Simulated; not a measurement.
# Te4K4Na4, a composed functional: a self-consistent calculation at fixed positions

Program: an electronic-structure code (development build), plane waves with its own PAW datasets. The cell is strained, with displaced atoms. It was generated, and needn't be a real material.

## Input

Lengths are in Å, energies in eV and positions fractional. Keys for the starting density, mixing and convergence are left out.

```yaml
crystal:
  lattice:
    - [8.150226, -0.192548, -0.053206]
    - [-0.116012, 5.146887, 0.044063]
    - [-0.057852, 0.079517, 8.924118]
  atoms:
    - { symbol: Te, position: [0.319084, 0.262073, 0.899272] }
    - { symbol: Te, position: [0.193448, 0.698812, 0.417452] }
    - { symbol: Te, position: [0.72994, 0.24385, 0.616442] }
    - { symbol: Te, position: [0.679481, 0.752864, 0.114191] }
    - { symbol: K, position: [0.024222, 0.26509, 0.177273] }
    - { symbol: K, position: [0.465262, 0.724545, 0.703436] }
    - { symbol: K, position: [0.523889, 0.267773, 0.307397] }
    - { symbol: K, position: [0.023955, 0.715501, 0.797027] }
    - { symbol: Na, position: [0.149565, 0.232921, 0.561404] }
    - { symbol: Na, position: [0.381035, 0.731747, 0.059831] }
    - { symbol: Na, position: [0.633506, 0.275339, 0.95303] }
    - { symbol: Na, position: [0.855507, 0.745712, 0.400129] }
kpoints:
  mp_grid: { grid: [3, 4, 2], shift: [0.5, 0.0, 0.5] }
magnetization:
  spin_polarized: false
scf:
  occupations: { method: fermi_dirac }
  lower_state_search: "off"
hamiltonian:
  pseudopotentials: { kind: paw }
  xc: { exchange: r2scan, correlation: pbe }
basis:
  ecutwfc: 500
```

## Result

- Free energy: -40115.0678 eV per cell, -3342.9223 eV per atom (its zero depends on the PAW datasets)
- Energy extrapolated to zero smearing: -40115.0678 eV per cell
- Valence electrons: 136
- k-points at the start of the run: 12
- Spin: not polarised

Electrons near each atom are the smooth valence density's integral over a sphere (radii in Å: Te 1.40, K 1.40, Na 1.40). The spheres may overlap, only waves up to 11 Å⁻¹ are summed, and the values aren't ionic charges.

| Atom | Electrons |
|---|---|
| Te 1 | 14.29 |
| Te 2 | 14.25 |
| Te 3 | 14.17 |
| Te 4 | 14.31 |
| K 5 | 7.84 |
| K 6 | 7.89 |
| K 7 | 7.87 |
| K 8 | 7.82 |
| Na 9 | 8.32 |
| Na 10 | 8.51 |
| Na 11 | 8.45 |
| Na 12 | 8.33 |

Long-wave Fourier components of the smooth valence density, as the integral over the cell of the density times exp(-iG·r), in electrons:

| h k l | d, Å | Re | Im |
|---|---|---|---|
| 0 0 1 | 8.923 | 1.15 | -0.12 |
| 1 0 0 | 8.143 | -11.0 | -1.73 |
| 1 0 -1 | 6.052 | -26.3 | 4.37 |
| 1 0 1 | 5.978 | -16.2 | -2.20 |
| 0 1 0 | 5.142 | -10.1 | -0.70 |
| 0 1 1 | 4.488 | 17.5 | -0.72 |
| 0 0 2 | 4.461 | 12.8 | -2.01 |
| 1 -1 0 | 4.441 | -1.46 | -0.69 |
| 0 1 -1 | 4.423 | -17.7 | -2.42 |
| 1 1 0 | 4.260 | 2.17 | 9.59 |
| 2 0 0 | 4.072 | -16.3 | -13.7 |
| 1 -1 -1 | 4.010 | 11.3 | 9.29 |
| 1 -1 1 | 3.942 | 21.7 | -2.05 |
| 1 0 -2 | 3.933 | -26.7 | -11.2 |

This state isn't known to be the ground state.
